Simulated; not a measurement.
# C, r2SCAN: a self-consistent calculation at fixed positions

Program: an electronic-structure code (development build), plane waves with its own PAW datasets. The system is an isolated atom, molecule or cluster in a periodic box.

## Input

Lengths are in Å, energies in eV and positions fractional. Keys for the starting density, mixing and convergence are left out.

```yaml
crystal:
  lattice:
    - [10.532227, 0.0, 0.0]
    - [0.0, 9.416576, 0.0]
    - [0.0, 0.0, 10.288774]
  atoms:
    - { symbol: C, position: [0.738952, 0.256363, 0.065851] }
kpoints:
  mp_grid: { grid: [1, 1, 1], shift: [0.0, 0.0, 0.0] }
magnetization:
  spin_polarized: false
scf:
  occupations: { method: fermi_dirac }
  lower_state_search: "off"
hamiltonian:
  pseudopotentials: { kind: paw }
  xc: r2scan
basis:
  ecutwfc: 500
```

## Result

- Free energy: -242.2300 eV per cell, -242.2300 eV per atom (its zero depends on the PAW datasets)
- Energy extrapolated to zero smearing: -242.0390 eV per cell
- Valence electrons: 4
- k-points at the start of the run: 1
- Spin: not polarised

Electrons near each atom are the smooth valence density's integral over a sphere (radii in Å: C 1.06). The spheres may overlap, only waves up to 11 Å⁻¹ are summed, and the values aren't ionic charges.

| Atom | Electrons |
|---|---|
| C 1 | 2.85 |

Long-wave Fourier components of the smooth valence density, as its integral over the cell times exp(-iG·r), in electrons:

| h k l | d, Å | Re | Im |
|---|---|---|---|
| 1 0 0 | 10.532 | -0.26 | 3.76 |
| 0 0 1 | 10.289 | 3.44 | -1.51 |
| 0 1 0 | 9.417 | -0.15 | -3.71 |
| 1 0 1 | 7.360 | 1.20 | 3.34 |
| 1 0 -1 | 7.360 | -1.65 | 3.14 |
| 1 1 0 | 7.020 | 3.51 | 0.10 |
| 1 -1 0 | 7.020 | -3.49 | -0.38 |
| 0 1 1 | 6.946 | -1.53 | -3.15 |
| 0 1 -1 | 6.946 | 1.28 | -3.26 |
| 1 1 1 | 5.799 | 3.07 | -1.24 |
| 1 1 -1 | 5.799 | 2.99 | 1.42 |
| 1 -1 1 | 5.799 | -3.16 | 0.99 |
| 1 -1 -1 | 5.799 | -2.87 | -1.65 |
| 2 0 0 | 5.266 | -3.15 | -0.44 |

This state isn't known to be the ground state.
